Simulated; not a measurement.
# FeCr, a composed functional: a self-consistent calculation at fixed positions

Program: an electronic-structure code (development build), plane waves with its own PAW datasets. The cell is a known structure type with other elements put in, at an estimated volume. It was generated, and needn't be a real material.

## Input

Lengths are in Å, energies in eV and positions fractional. Keys for the starting density, mixing and convergence are left out.

```yaml
crystal:
  lattice:
    - [2.85224549, 0.0, 0.0]
    - [0.0, 2.85224549, 0.0]
    - [0.0, 0.0, 2.85224549]
  atoms:
    - { symbol: Fe, position: [0.5, 0.5, 0.5] }
    - { symbol: Cr, position: [0.0, 0.0, 0.0] }
kpoints:
  mp_grid: { grid: [6, 6, 6], shift: [0.5, 0.5, 0.5] }
magnetization:
  spin_polarized: false
scf:
  occupations: { method: gaussian, width: 0.1637 }
  lower_state_search: "off"
hamiltonian:
  pseudopotentials: { kind: paw }
  xc: { exchange: r2scan, correlation: pbesol }
basis:
  ecutwfc: 500
```

## Result

- Free energy: -7874.6782 eV per cell, -3937.3391 eV per atom (its zero depends on the PAW datasets)
- Energy extrapolated to zero smearing: -7874.6354 eV per cell
- Valence electrons: 30
- k-points at the start of the run: 10
- Spin: not polarised

Electrons near each atom are the smooth valence density's integral over a sphere (radii in Å: Fe 1.40, Cr 1.40). The spheres may overlap, only waves up to 11 Å⁻¹ are summed, and the values aren't ionic charges.

| Atom | Electrons |
|---|---|
| Fe 1 | 16.14 |
| Cr 2 | 13.78 |

Long-wave Fourier components of the smooth valence density, as the integral over the cell of the density times exp(-iG·r), in electrons:

| h k l | d, Å | Re | Im |
|---|---|---|---|
| 0 0 1 | 2.852 | -2.07 | 0.00 |
| 0 1 0 | 2.852 | -2.07 | 0.00 |
| 1 0 0 | 2.852 | -2.07 | 0.00 |
| 0 1 1 | 2.017 | 15.0 | 0.00 |
| 0 1 -1 | 2.017 | 15.0 | 0.00 |
| 1 0 1 | 2.017 | 15.0 | 0.00 |
| 1 0 -1 | 2.017 | 15.0 | 0.00 |
| 1 1 0 | 2.017 | 15.0 | 0.00 |
| 1 -1 0 | 2.017 | 15.0 | 0.00 |
| 1 1 1 | 1.647 | -1.56 | 0.00 |
| 1 1 -1 | 1.647 | -1.56 | 0.00 |
| 1 -1 1 | 1.647 | -1.56 | 0.00 |
| 1 -1 -1 | 1.647 | -1.56 | 0.00 |
| 0 0 2 | 1.426 | 9.49 | 0.00 |

This state isn't known to be the ground state. Spin polarisation was switched off, and a magnetic state may lie much lower.
